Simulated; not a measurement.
# Cs2Cu2Er2S6, PBE: a self-consistent calculation at fixed positions

Program: an electronic-structure code (development build), plane waves with its own PAW datasets. The cell is a known structure type with other elements put in, at an estimated volume. It was generated, and needn't be a real material.

## Input

Lengths are in Å, energies in eV and positions fractional. Keys for the starting density, mixing and convergence are left out.

```yaml
crystal:
  lattice:
    - [4.047208, 0.0, 0.0]
    - [2.023604, -7.340309, 0.0]
    - [0.0, 0.0, -10.442597]
  atoms:
    - { symbol: Cs, position: [0.7418, 0.5164, 0.75] }
    - { symbol: Cs, position: [0.2582, 0.4836, 0.25] }
    - { symbol: Cu, position: [0.46517, 0.06966, 0.75] }
    - { symbol: Cu, position: [0.53483, 0.93034, 0.25] }
    - { symbol: Er, position: [0.0, 0.0, 0.0] }
    - { symbol: Er, position: [0.0, 0.0, 0.5] }
    - { symbol: S, position: [0.05873, 0.88254, 0.75] }
    - { symbol: S, position: [0.94127, 0.11746, 0.25] }
    - { symbol: S, position: [0.37895, 0.2421, 0.94161] }
    - { symbol: S, position: [0.62105, 0.7579, 0.44161] }
    - { symbol: S, position: [0.62105, 0.7579, 0.05839] }
    - { symbol: S, position: [0.37895, 0.2421, 0.55839] }
kpoints:
  mp_grid: { grid: [5, 3, 2], shift: [0.5, 0.5, 0.5] }
magnetization:
  spin_polarized: false
scf:
  occupations: { method: fermi_dirac }
  lower_state_search: "off"
hamiltonian:
  pseudopotentials: { kind: paw }
  xc: pbe
basis:
  ecutwfc: 420
```

## Result

- Free energy: -54190.4318 eV per cell, -4515.8693 eV per atom (its zero depends on the PAW datasets)
- Energy extrapolated to zero smearing: -54189.8336 eV per cell
- Valence electrons: 136
- k-points at the start of the run: 8
- Spin: not polarised

Electrons near each atom are the smooth valence density's integral over a sphere (radii in Å: Cs 1.40, Cu 1.40, Er 1.40, S 1.32). The spheres may overlap, only waves up to 11 Å⁻¹ are summed, and the values aren't ionic charges.

| Atom | Electrons |
|---|---|
| Cs 1 | 6.71 |
| Cs 2 | 6.71 |
| Cu 3 | 18.50 |
| Cu 4 | 18.50 |
| Er 5 | 19.95 |
| Er 6 | 19.95 |
| S 7 | 5.33 |
| S 8 | 5.33 |
| S 9 | 5.28 |
| S 10 | 5.28 |
| S 11 | 5.28 |
| S 12 | 5.28 |

Long-wave Fourier components of the smooth valence density, as its integral over the cell times exp(-iG·r), in electrons:

| h k l | d, Å | Re | Im |
|---|---|---|---|
| 0 1 0 | 7.340 | 67.2 | 0.00 |
| 0 1 1 | 6.005 | 14.0 | 0.00 |
| 0 1 -1 | 6.005 | -14.0 | 0.00 |
| 0 0 2 | 5.221 | -4.51 | 0.00 |
| 0 1 2 | 4.255 | 9.57 | 0.00 |
| 0 1 -2 | 4.255 | 9.57 | 0.00 |
| 1 0 0 | 3.902 | -2.26 | 0.00 |
| 1 1 0 | 3.902 | -2.26 | 0.00 |
| 0 2 0 | 3.670 | 47.4 | 0.00 |
| 1 0 1 | 3.655 | 4.44 | 0.00 |
| 1 0 -1 | 3.655 | -4.44 | 0.00 |
| 1 1 1 | 3.655 | -4.44 | 0.00 |
| 1 1 -1 | 3.655 | 4.44 | 0.00 |
| 0 2 1 | 3.462 | 19.1 | 0.00 |

This state isn't known to be the ground state.
